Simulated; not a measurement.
# NaS2Cu, RPBE with spin-orbit coupling: a self-consistent calculation at fixed positions

Program: an electronic-structure code (development build), plane waves with its own PAW datasets. The cell is a known structure type with other elements put in, at an estimated volume. It was generated, and needn't be a real material.

## Input

Lengths are in Å, energies in eV and positions fractional. Keys for the starting density, mixing and convergence are left out.

```yaml
crystal:
  lattice:
    - [3.51083867, 0.0, 0.0]
    - [-1.75541933, 3.04048209, 0.0]
    - [-1.75541933, 1.0134937, 6.45409286]
  atoms:
    - { symbol: Na, position: [0.5, 0.5, 0.5] }
    - { symbol: S, position: [0.263, 0.737, 0.789] }
    - { symbol: S, position: [0.737, 0.263, 0.211] }
    - { symbol: Cu, position: [0.0, 0.0, 0.0], spin: 1, spin_axis: [-0.12677, 0.91882, 0.37376] }
kpoints:
  mp_grid: { grid: [6, 6, 3], shift: [0.0, 0.0, 0.0] }
magnetization:
  noncollinear: true
  spin_orbit: true
scf:
  occupations: { method: fermi_dirac, width: 0.0318 }
hamiltonian:
  pseudopotentials: { kind: paw_fr }
  xc: rpbe
basis:
  ecutwfc: 420
```

## Result

- Free energy: -9932.0298 eV per cell, -2483.0075 eV per atom (its zero depends on the PAW datasets)
- Energy extrapolated to zero smearing: -9932.0234 eV per cell
- Valence electrons: 40
- k-points at the start of the run: 56
- Spin: spinor wavefunctions, with every site's spin moment under 0.01 μB

Electrons near each atom are the smooth valence density's integral over a sphere (radii in Å: Na 1.40, S 1.32, Cu 1.40). The spheres may overlap, only waves up to 11 Å⁻¹ are summed, and the values aren't ionic charges.

| Atom | Electrons |
|---|---|
| Na 1 | 8.39 |
| S 2 | 5.29 |
| S 3 | 5.29 |
| Cu 4 | 18.52 |

Long-wave Fourier components of the smooth valence density, as its integral over the cell times exp(-iG·r), in electrons:

| h k l | d, Å | Re | Im |
|---|---|---|---|
| 0 0 1 | 6.454 | 12.0 | 0.00 |
| 0 0 2 | 3.227 | 16.5 | 0.00 |
| 0 1 0 | 3.004 | 7.40 | 0.00 |
| 1 0 0 | 3.004 | 7.40 | 0.00 |
| 1 -1 -1 | 3.004 | 7.40 | 0.00 |
| 0 1 1 | 2.901 | 15.9 | 0.00 |
| 1 0 -1 | 2.901 | 15.9 | 0.00 |
| 1 -1 0 | 2.901 | 15.9 | 0.00 |
| 0 1 -1 | 2.575 | 23.2 | 0.00 |
| 1 0 1 | 2.575 | 23.2 | 0.00 |
| 1 -1 -2 | 2.575 | 23.2 | 0.00 |
| 0 1 2 | 2.391 | 5.66 | 0.00 |
| 1 0 -2 | 2.391 | 5.66 | 0.00 |
| 1 -1 1 | 2.391 | 5.66 | 0.00 |

This state isn't known to be the ground state.
